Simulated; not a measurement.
# Li, r2SCAN: a self-consistent calculation at fixed positions

Program: an electronic-structure code (development build), plane waves with its own PAW datasets. The system is an isolated atom, molecule or cluster in a periodic box.

## Input

Lengths are in Å, energies in eV and positions fractional. Keys for the starting density, mixing and convergence are left out.

```yaml
crystal:
  lattice:
    - [7.381713, 0.0, 0.0]
    - [0.0, 7.381713, 0.0]
    - [0.0, 0.0, 7.381713]
  atoms:
    - { symbol: Li, position: [0.5, 0.5, 0.5], spin: 1.0 }
kpoints:
  mp_grid: { grid: [1, 1, 1], shift: [0.0, 0.0, 0.0] }
magnetization:
  spin_polarized: true
scf:
  occupations: { method: fermi_dirac, width: 0.0413 }
hamiltonian:
  pseudopotentials: { kind: paw }
  xc: r2scan
basis:
  ecutwfc: 500
```

## Result

- Free energy: -203.8110 eV per cell, -203.8110 eV per atom (its zero depends on the PAW datasets)
- Energy extrapolated to zero smearing: -203.8110 eV per cell
- Valence electrons: 3
- k-points at the start of the run: 1
- Spin: collinear
- Total spin moment of the cell: about 1.0 μB

Electrons near each atom are the smooth valence density's integral over a sphere (radii in Å: Li 1.40). The spheres may overlap, only waves up to 11 Å⁻¹ are summed, and the values aren't ionic charges. The spin moments are the program's own, from other spheres that don't overlap.

| Atom | Electrons | Spin moment, μB |
|---|---|---|
| Li 1 | 2.17 | 0.85 |

Long-wave Fourier components of the smooth valence density, as its integral over the cell times exp(-iG·r), in electrons:

| h k l | d, Å | Re | Im |
|---|---|---|---|
| 0 0 1 | 7.382 | -2.44 | 0.00 |
| 0 1 0 | 7.382 | -2.44 | 0.00 |
| 1 0 0 | 7.382 | -2.44 | 0.00 |
| 0 1 1 | 5.220 | 2.17 | 0.00 |
| 0 1 -1 | 5.220 | 2.17 | 0.00 |
| 1 0 1 | 5.220 | 2.17 | 0.00 |
| 1 0 -1 | 5.220 | 2.17 | 0.00 |
| 1 1 0 | 5.220 | 2.17 | 0.00 |
| 1 -1 0 | 5.220 | 2.17 | 0.00 |
| 1 1 1 | 4.262 | -2.01 | 0.00 |
| 1 1 -1 | 4.262 | -2.01 | 0.00 |
| 1 -1 1 | 4.262 | -2.01 | 0.00 |
| 1 -1 -1 | 4.262 | -2.01 | 0.00 |
| 0 0 2 | 3.691 | 1.92 | 0.00 |

This state isn't known to be the ground state.
